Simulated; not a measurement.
# COIH, r2SCAN: a self-consistent calculation at fixed positions

Program: an electronic-structure code (development build), plane waves with its own PAW datasets. The system is an isolated atom, molecule or cluster in a periodic box.

## Input

Lengths are in Å, energies in eV and positions fractional. Keys for the starting density, mixing and convergence are left out.

```yaml
crystal:
  lattice:
    - [10.599701, 0.0, 0.0]
    - [0.0, 11.192436, 0.0]
    - [0.0, 0.0, 11.409949]
  atoms:
    - { symbol: C, position: [0.49108168, 0.454251822, 0.513314342] }
    - { symbol: O, position: [0.426748387, 0.434191581, 0.603556051] }
    - { symbol: I, position: [0.435358775, 0.595851605, 0.396443949] }
    - { symbol: H, position: [0.573251613, 0.404148395, 0.493969421] }
kpoints:
  mp_grid: { grid: [1, 1, 1], shift: [0.0, 0.0, 0.0] }
magnetization:
  spin_polarized: false
scf:
  occupations: { method: fermi_dirac }
  lower_state_search: "off"
hamiltonian:
  pseudopotentials: { kind: paw }
  xc: r2scan
basis:
  ecutwfc: 500
```

## Result

- Free energy: -8362.2327 eV per cell, -2090.5582 eV per atom (its zero depends on the PAW datasets)
- Energy extrapolated to zero smearing: -8362.2327 eV per cell
- Valence electrons: 28
- k-points at the start of the run: 1
- Spin: not polarised

Electrons near each atom are the smooth valence density's integral over a sphere (radii in Å: C 1.06, O 0.95, I 1.40, H 0.66). The spheres may overlap, only waves up to 11 Å⁻¹ are summed, and the values aren't ionic charges.

| Atom | Electrons |
|---|---|
| C 1 | 4.66 |
| O 2 | 5.84 |
| I 3 | 15.11 |
| H 4 | 0.90 |

Long-wave Fourier components of the smooth valence density, as its integral over the cell times exp(-iG·r), in electrons:

| h k l | d, Å | Re | Im |
|---|---|---|---|
| 0 0 1 | 11.410 | -22.3 | -5.91 |
| 0 1 0 | 11.192 | -23.2 | 5.26 |
| 1 0 0 | 10.600 | -24.7 | -8.91 |
| 0 1 1 | 7.990 | 25.4 | 0.57 |
| 0 1 -1 | 7.990 | 11.7 | -8.00 |
| 1 0 1 | 7.766 | 17.7 | 12.0 |
| 1 0 -1 | 7.766 | 21.8 | 1.63 |
| 1 1 0 | 7.696 | 23.1 | 2.82 |
| 1 -1 0 | 7.696 | 18.0 | 11.9 |
| 1 1 1 | 6.380 | -23.0 | -8.80 |
| 1 1 -1 | 6.380 | -13.9 | 3.93 |
| 1 -1 1 | 6.380 | -7.05 | -9.94 |
| 1 -1 -1 | 6.380 | -22.0 | -7.65 |
| 0 0 2 | 5.705 | 9.30 | 7.98 |

This state isn't known to be the ground state.
